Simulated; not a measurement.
# Ca3F2N8, a composed functional: a self-consistent calculation at fixed positions

Program: an electronic-structure code (development build), plane waves with its own PAW datasets. The cell is a known structure type with other elements put in, at an estimated volume. It was generated, and needn't be a real material.

## Input

Lengths are in Å, energies in eV and positions fractional. Keys for the starting density, mixing and convergence are left out.

```yaml
crystal:
  lattice:
    - [5.150701, 0.0, 0.0]
    - [-2.57535, 4.460639, 0.0]
    - [-2.57535, 1.48688, 6.109605]
  atoms:
    - { symbol: Ca, position: [0.0, 0.0, 0.0] }
    - { symbol: Ca, position: [0.20359, 0.79641, 0.61077] }
    - { symbol: Ca, position: [0.79641, 0.20359, 0.38923] }
    - { symbol: F, position: [0.40508, 0.59492, 0.21524] }
    - { symbol: F, position: [0.59492, 0.40508, 0.78476] }
    - { symbol: "N", position: [0.32372, 0.67628, 0.97116] }
    - { symbol: "N", position: [0.67628, 0.32372, 0.02884] }
    - { symbol: "N", position: [0.27321, 0.24792, 0.2985] }
    - { symbol: "N", position: [0.75208, 0.72679, 0.2985] }
    - { symbol: "N", position: [0.27321, 0.72679, 0.2985] }
    - { symbol: "N", position: [0.24792, 0.27321, 0.7015] }
    - { symbol: "N", position: [0.72679, 0.75208, 0.7015] }
    - { symbol: "N", position: [0.72679, 0.27321, 0.7015] }
kpoints:
  mp_grid: { grid: [4, 4, 3], shift: [0.0, 0.0, 0.5] }
magnetization:
  spin_polarized: false
scf:
  occupations: { method: fermi_dirac }
  lower_state_search: "off"
hamiltonian:
  pseudopotentials: { kind: paw }
  xc:
    exchange: { pbe: { weight: 1.0, kappa: 1.113, mu: 0.1414 } }
    correlation: { pbe: { weight: 1.0, beta: 0.0762 } }
basis:
  ecutwfc: 420
```

## Result

- Free energy: -9982.4824 eV per cell, -767.8833 eV per atom (its zero depends on the PAW datasets)
- Energy extrapolated to zero smearing: -9982.2839 eV per cell
- Valence electrons: 84
- k-points at the start of the run: 17
- Spin: not polarised

Electrons near each atom are the smooth valence density's integral over a sphere (radii in Å: Ca 1.40, F 0.96, N 1.02). The spheres may overlap, only waves up to 11 Å⁻¹ are summed, and the values aren't ionic charges.

| Atom | Electrons |
|---|---|
| Ca 1 | 8.73 |
| Ca 2 | 8.70 |
| Ca 3 | 8.70 |
| F 4 | 6.98 |
| F 5 | 6.98 |
| N 6 | 4.62 |
| N 7 | 4.62 |
| N 8 | 4.67 |
| N 9 | 4.67 |
| N 10 | 4.67 |
| N 11 | 4.67 |
| N 12 | 4.67 |
| N 13 | 4.67 |

Long-wave Fourier components of the smooth valence density, as its integral over the cell times exp(-iG·r), in electrons:

| h k l | d, Å | Re | Im |
|---|---|---|---|
| 0 0 1 | 6.110 | -0.94 | 0.00 |
| 0 1 0 | 4.334 | -4.03 | 0.00 |
| 1 0 0 | 4.334 | -4.03 | 0.00 |
| 1 -1 -1 | 4.334 | -4.03 | 0.00 |
| 0 1 1 | 4.011 | 2.88 | 0.00 |
| 1 0 -1 | 4.011 | 2.88 | 0.00 |
| 1 -1 0 | 4.011 | 2.87 | 0.00 |
| 0 1 -1 | 3.196 | -4.33 | 0.00 |
| 1 -1 -2 | 3.196 | -4.33 | 0.00 |
| 1 0 1 | 3.196 | -4.33 | 0.00 |
| 0 0 2 | 3.055 | -11.3 | 0.00 |
| 0 1 2 | 2.832 | 18.6 | 0.00 |
| 1 0 -2 | 2.832 | 18.6 | 0.00 |
| 1 -1 1 | 2.832 | 18.6 | 0.00 |

This state isn't known to be the ground state.
